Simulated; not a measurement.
# LuSe, PBE: a self-consistent calculation at fixed positions

Program: an electronic-structure code (development build), plane waves with its own PAW datasets. The system is an isolated atom, molecule or cluster in a periodic box.

## Input

Lengths are in Å, energies in eV and positions fractional. Keys for the starting density, mixing and convergence are left out.

```yaml
crystal:
  lattice:
    - [13.53019, 0.0, 0.0]
    - [0.0, 11.827062, 0.0]
    - [0.0, 0.0, 12.078113]
  atoms:
    - { symbol: Lu, position: [0.079119, 0.952447, 0.865574] }
    - { symbol: Se, position: [0.803668, 0.018294, 0.969475] }
kpoints:
  mp_grid: { grid: [1, 1, 1], shift: [0.0, 0.0, 0.0] }
magnetization:
  spin_polarized: false
scf:
  occupations: { method: fermi_dirac, width: 0.014 }
  lower_state_search: "off"
hamiltonian:
  pseudopotentials: { kind: paw }
  xc: pbe
basis:
  ecutwfc: 420
```

## Result

- Free energy: -20196.1762 eV per cell, -10098.0881 eV per atom (its zero depends on the PAW datasets)
- Energy extrapolated to zero smearing: -20196.1605 eV per cell
- Valence electrons: 41
- k-points at the start of the run: 1
- Spin: not polarised

Electrons near each atom are the smooth valence density's integral over a sphere (radii in Å: Lu 1.40, Se 1.40). The spheres may overlap, only waves up to 11 Å⁻¹ are summed, and the values aren't ionic charges.

| Atom | Electrons |
|---|---|
| Lu 1 | 22.47 |
| Se 2 | 14.59 |

Long-wave Fourier components of the smooth valence density, as its integral over the cell times exp(-iG·r), in electrons:

| h k l | d, Å | Re | Im |
|---|---|---|---|
| 1 0 0 | 13.530 | 26.4 | 3.72 |
| 0 0 1 | 12.078 | 31.4 | 20.8 |
| 0 1 0 | 11.827 | 38.5 | 5.17 |
| 1 0 1 | 9.010 | 24.1 | 23.3 |
| 1 0 -1 | 9.010 | 13.1 | -9.24 |
| 1 1 0 | 8.905 | 29.6 | 9.37 |
| 1 -1 0 | 8.905 | 19.7 | -1.46 |
| 0 1 1 | 8.450 | 24.9 | 22.2 |
| 0 1 -1 | 8.450 | 34.4 | -16.6 |
| 1 1 1 | 7.167 | 21.9 | 28.1 |
| 1 1 -1 | 7.167 | 20.4 | -7.50 |
| 1 -1 1 | 7.167 | 23.0 | 16.1 |
| 1 -1 -1 | 7.167 | 4.53 | -8.78 |
| 2 0 0 | 6.765 | 0.61 | -9.41 |

This state isn't known to be the ground state.
